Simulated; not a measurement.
# Se3MgLu, revPBE: a self-consistent calculation at fixed positions

Program: an electronic-structure code (development build), plane waves with its own PAW datasets. The cell is a known structure type with other elements put in, then strained and with its atoms displaced. It was generated, and needn't be a real material.

## Input

Lengths are in Å, energies in eV and positions fractional. Keys for the starting density, mixing and convergence are left out.

```yaml
crystal:
  lattice:
    - [4.819053, 0.04742, -0.03208]
    - [0.04742, 4.730849, 0.148016]
    - [-0.03208, 0.148016, 4.814489]
  atoms:
    - { symbol: Se, position: [0.990171, 0.503672, 0.506341] }
    - { symbol: Se, position: [0.499941, 0.004891, 0.504706] }
    - { symbol: Se, position: [0.499897, 0.495406, 0.998932] }
    - { symbol: Mg, position: [0.505201, 0.506048, 0.487825] }
    - { symbol: Lu, position: [0.003989, 0.006514, 0.004775] }
kpoints:
  mp_grid: { grid: [4, 4, 4], shift: [0.0, 0.0, 0.0] }
magnetization:
  spin_polarized: false
scf:
  occupations: { method: cold, width: 0.1116 }
  lower_state_search: "off"
hamiltonian:
  pseudopotentials: { kind: paw }
  xc: revpbe
basis:
  ecutwfc: 420
```

## Result

- Free energy: -33089.4237 eV per cell, -6617.8847 eV per atom (its zero depends on the PAW datasets)
- Energy extrapolated to zero smearing: -33089.4240 eV per cell
- Valence electrons: 83
- k-points at the start of the run: 36
- Spin: not polarised

Electrons near each atom are the smooth valence density's integral over a sphere (radii in Å: Se 1.40, Mg 1.40, Lu 1.40). The spheres may overlap, only waves up to 11 Å⁻¹ are summed, and the values aren't ionic charges.

| Atom | Electrons |
|---|---|
| Se 1 | 15.11 |
| Se 2 | 15.10 |
| Se 3 | 15.10 |
| Mg 4 | 9.82 |
| Lu 5 | 22.44 |

Long-wave Fourier components of the smooth valence density, as its integral over the cell times exp(-iG·r), in electrons:

| h k l | d, Å | Re | Im |
|---|---|---|---|
| 1 0 0 | 4.818 | -1.32 | 0.58 |
| 0 0 1 | 4.807 | -1.29 | -0.24 |
| 0 1 0 | 4.723 | -1.35 | -1.03 |
| 0 1 1 | 3.479 | 14.0 | -1.47 |
| 1 0 -1 | 3.428 | 14.0 | -1.53 |
| 1 1 0 | 3.408 | 13.9 | -1.50 |
| 1 0 1 | 3.379 | 13.8 | -1.36 |
| 1 -1 0 | 3.339 | 13.8 | -1.36 |
| 0 1 -1 | 3.269 | 13.6 | -1.11 |
| 1 1 1 | 2.827 | 40.9 | -1.88 |
| 1 -1 -1 | 2.814 | 40.8 | 2.84 |
| 1 1 -1 | 2.736 | 40.1 | 1.46 |
| 1 -1 1 | 2.676 | 39.4 | -0.51 |
| 2 0 0 | 2.409 | 48.8 | -0.01 |

This state isn't known to be the ground state.
